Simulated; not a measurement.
# Au3In3Nd3, PBE: a self-consistent calculation at fixed positions

Program: an electronic-structure code (development build), plane waves with its own PAW datasets. The cell is strained, with displaced atoms. It was generated, and needn't be a real material.

## Input

Lengths are in Å, energies in eV and positions fractional. Keys for the starting density, mixing and convergence are left out.

```yaml
crystal:
  lattice:
    - [3.916469, 6.875217, -0.08609]
    - [-3.730263, 6.76771, -0.083494]
    - [-0.001387, -0.05231, 4.065252]
  atoms:
    - { symbol: Au, position: [0.002859, 0.002709, 0.50204] }
    - { symbol: Au, position: [0.346964, 0.330378, 0.998507] }
    - { symbol: Au, position: [0.675706, 0.664643, 0.983841] }
    - { symbol: In, position: [0.243014, 0.747961, 0.997647] }
    - { symbol: In, position: [0.751522, 0.996733, 0.004945] }
    - { symbol: In, position: [0.997183, 0.239953, 0.015952] }
    - { symbol: Nd, position: [0.583374, 0.426672, 0.52038] }
    - { symbol: Nd, position: [0.414739, 0.001065, 0.504204] }
    - { symbol: Nd, position: [0.002857, 0.571666, 0.488783] }
kpoints:
  mp_grid: { grid: [3, 3, 5], shift: [0.0, 0.5, 0.5] }
magnetization:
  spin_polarized: false
scf:
  occupations: { method: fermi_dirac }
  lower_state_search: "off"
hamiltonian:
  pseudopotentials: { kind: paw }
  xc: pbe
basis:
  ecutwfc: 420
```

## Result

- Free energy: -78235.6898 eV per cell, -8692.8544 eV per atom (its zero depends on the PAW datasets)
- Energy extrapolated to zero smearing: -78234.7485 eV per cell
- Valence electrons: 138
- k-points at the start of the run: 23
- Spin: not polarised

Electrons near each atom are the smooth valence density's integral over a sphere (radii in Å: Au 1.40, In 1.40, Nd 1.40). The spheres may overlap, only waves up to 11 Å⁻¹ are summed, and the values aren't ionic charges.

| Atom | Electrons |
|---|---|
| Au 1 | 18.01 |
| Au 2 | 17.94 |
| Au 3 | 17.95 |
| In 4 | 11.57 |
| In 5 | 11.55 |
| In 6 | 11.60 |
| Nd 7 | 11.55 |
| Nd 8 | 11.54 |
| Nd 9 | 11.54 |

Long-wave Fourier components of the smooth valence density, as its integral over the cell times exp(-iG·r), in electrons:

| h k l | d, Å | Re | Im |
|---|---|---|---|
| 1 1 0 | 6.818 | 3.71 | -0.35 |
| 1 0 0 | 6.748 | 3.16 | 0.82 |
| 0 1 0 | 6.591 | 2.78 | -0.49 |
| 0 0 1 | 4.064 | 16.0 | 1.45 |
| 2 1 0 | 3.955 | 24.3 | -6.35 |
| 1 2 0 | 3.860 | 22.1 | 0.78 |
| 1 -1 0 | 3.822 | 23.2 | 0.51 |
| 1 1 -1 | 3.530 | -12.0 | 1.93 |
| 1 0 -1 | 3.501 | -11.1 | 4.50 |
| 0 1 -1 | 3.478 | -9.90 | 1.38 |
| 1 0 1 | 3.462 | -13.2 | -1.43 |
| 1 1 1 | 3.453 | -10.2 | 3.42 |
| 0 1 1 | 3.441 | -12.5 | -0.79 |
| 2 2 0 | 3.409 | 6.85 | -0.45 |

This state isn't known to be the ground state.
